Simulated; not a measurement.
# Cs2InAgCl6, r2SCAN: a self-consistent calculation at fixed positions

Program: an electronic-structure code (development build), plane waves with its own PAW datasets. The cell is strained, with displaced atoms. It was generated, and needn't be a real material.

## Input

Lengths are in Å, energies in eV and positions fractional. Keys for the starting density, mixing and convergence are left out.

```yaml
crystal:
  lattice:
    - [0.036313, 5.338983, 5.356246]
    - [5.333143, 0.03596, 5.356599]
    - [5.303204, 5.309397, 0.065899]
  atoms:
    - { symbol: Cs, position: [0.252349, 0.257138, 0.243179] }
    - { symbol: Cs, position: [0.739758, 0.774197, 0.733867] }
    - { symbol: In, position: [0.014954, 0.995775, 0.993232] }
    - { symbol: Ag, position: [0.494177, 0.500675, 0.495367] }
    - { symbol: Cl, position: [0.74959, 0.245409, 0.221388] }
    - { symbol: Cl, position: [0.23342, 0.751829, 0.240852] }
    - { symbol: Cl, position: [0.247591, 0.769286, 0.732945] }
    - { symbol: Cl, position: [0.7707, 0.244372, 0.7494] }
    - { symbol: Cl, position: [0.248431, 0.242899, 0.749762] }
    - { symbol: Cl, position: [0.749446, 0.761594, 0.248128] }
kpoints:
  mp_grid: { grid: [3, 3, 3], shift: [0.0, 0.5, 0.0] }
magnetization:
  spin_polarized: false
scf:
  occupations: { method: fermi_dirac, width: 0.026 }
  lower_state_search: "off"
hamiltonian:
  pseudopotentials: { kind: paw }
  xc: r2scan
basis:
  ecutwfc: 500
```

## Result

- Free energy: -31105.4438 eV per cell, -3110.5444 eV per atom (its zero depends on the PAW datasets)
- Energy extrapolated to zero smearing: -31105.4438 eV per cell
- Valence electrons: 92
- k-points at the start of the run: 14
- Spin: not polarised

Electrons near each atom are the smooth valence density's integral over a sphere (radii in Å: Cs 1.40, In 1.40, Ag 1.40, Cl 1.28). The spheres may overlap, only waves up to 11 Å⁻¹ are summed, and the values aren't ionic charges.

| Atom | Electrons |
|---|---|
| Cs 1 | 6.67 |
| Cs 2 | 6.67 |
| In 3 | 11.27 |
| Ag 4 | 17.84 |
| Cl 5 | 6.23 |
| Cl 6 | 6.25 |
| Cl 7 | 6.23 |
| Cl 8 | 6.22 |
| Cl 9 | 6.24 |
| Cl 10 | 6.21 |

Long-wave Fourier components of the smooth valence density, as its integral over the cell times exp(-iG·r), in electrons:

| h k l | d, Å | Re | Im |
|---|---|---|---|
| 1 1 1 | 6.184 | -2.40 | -1.08 |
| 0 1 0 | 6.129 | -3.44 | 0.22 |
| 1 0 0 | 6.128 | -5.08 | -1.60 |
| 0 0 1 | 6.083 | -5.61 | 0.02 |
| 1 1 0 | 5.323 | 26.0 | 0.37 |
| 1 0 1 | 5.306 | 26.1 | 1.06 |
| 0 1 1 | 5.300 | 26.1 | 0.73 |
| 2 1 1 | 3.781 | 22.7 | 1.42 |
| 1 2 1 | 3.779 | 22.8 | -0.06 |
| 1 1 2 | 3.752 | 23.0 | -0.68 |
| 1 -1 0 | 3.748 | 22.5 | 0.50 |
| 0 1 -1 | 3.735 | 22.2 | -3.41 |
| 1 0 -1 | 3.732 | 22.4 | -0.66 |
| 2 2 1 | 3.230 | -3.32 | -1.83 |

This state isn't known to be the ground state.
